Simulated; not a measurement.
# Ge4Zr4Pt4, r2SCAN: a self-consistent calculation at fixed positions

Program: an electronic-structure code (development build), plane waves with its own PAW datasets. The cell is a known structure type with other elements put in, at an estimated volume. It was generated, and needn't be a real material.

## Input

Lengths are in Å, energies in eV and positions fractional. Keys for the starting density, mixing and convergence are left out.

```yaml
crystal:
  lattice:
    - [6.099043, 0.0, 0.0]
    - [0.0, 6.099043, 0.0]
    - [0.0, 0.0, 6.099043]
  atoms:
    - { symbol: Ge, position: [0.844, 0.844, 0.844] }
    - { symbol: Ge, position: [0.656, 0.156, 0.344] }
    - { symbol: Ge, position: [0.344, 0.656, 0.156] }
    - { symbol: Ge, position: [0.156, 0.344, 0.656] }
    - { symbol: Zr, position: [0.138, 0.138, 0.138] }
    - { symbol: Zr, position: [0.362, 0.862, 0.638] }
    - { symbol: Zr, position: [0.638, 0.362, 0.862] }
    - { symbol: Zr, position: [0.862, 0.638, 0.362] }
    - { symbol: Pt, position: [0.41, 0.41, 0.41] }
    - { symbol: Pt, position: [0.09, 0.59, 0.91] }
    - { symbol: Pt, position: [0.91, 0.09, 0.59] }
    - { symbol: Pt, position: [0.59, 0.91, 0.09] }
kpoints:
  mp_grid: { grid: [3, 3, 3], shift: [0.5, 0.5, 0.5] }
magnetization:
  spin_polarized: false
scf:
  occupations: { method: gaussian, width: 0.1498 }
  lower_state_search: "off"
hamiltonian:
  pseudopotentials: { kind: paw }
  xc: r2scan
basis:
  ecutwfc: 500
```

## Result

- Free energy: -84142.2414 eV per cell, -7011.8535 eV per atom (its zero depends on the PAW datasets)
- Energy extrapolated to zero smearing: -84142.2043 eV per cell
- Valence electrons: 176
- k-points at the start of the run: 4
- Spin: not polarised

Electrons near each atom are the smooth valence density's integral over a sphere (radii in Å: Ge 1.40, Zr 1.40, Pt 1.40). The spheres may overlap, only waves up to 11 Å⁻¹ are summed, and the values aren't ionic charges.

| Atom | Electrons |
|---|---|
| Ge 1 | 14.18 |
| Ge 2 | 14.18 |
| Ge 3 | 14.18 |
| Ge 4 | 14.18 |
| Zr 5 | 9.75 |
| Zr 6 | 9.75 |
| Zr 7 | 9.75 |
| Zr 8 | 9.75 |
| Pt 9 | 17.69 |
| Pt 10 | 17.69 |
| Pt 11 | 17.69 |
| Pt 12 | 17.69 |

Long-wave Fourier components of the smooth valence density, as the integral over the cell of the density times exp(-iG·r), in electrons:

| h k l | d, Å | Re | Im |
|---|---|---|---|
| 0 1 1 | 4.313 | 0.00 | 30.3 |
| 0 1 -1 | 4.313 | 0.00 | 30.3 |
| 1 0 1 | 4.313 | 0.00 | 30.3 |
| 1 0 -1 | 4.313 | 0.00 | -30.3 |
| 1 1 0 | 4.313 | 0.00 | 30.3 |
| 1 -1 0 | 4.313 | 0.00 | 30.3 |
| 1 1 1 | 3.521 | -15.3 | -4.22 |
| 1 1 -1 | 3.521 | -15.3 | 4.22 |
| 1 -1 1 | 3.521 | -15.3 | 4.22 |
| 1 -1 -1 | 3.521 | -15.3 | -4.22 |
| 0 1 2 | 2.728 | 0.00 | -24.4 |
| 0 1 -2 | 2.728 | 0.00 | 24.4 |
| 0 2 1 | 2.728 | -24.4 | 0.00 |
| 0 2 -1 | 2.728 | 24.4 | 0.00 |

This state isn't known to be the ground state.
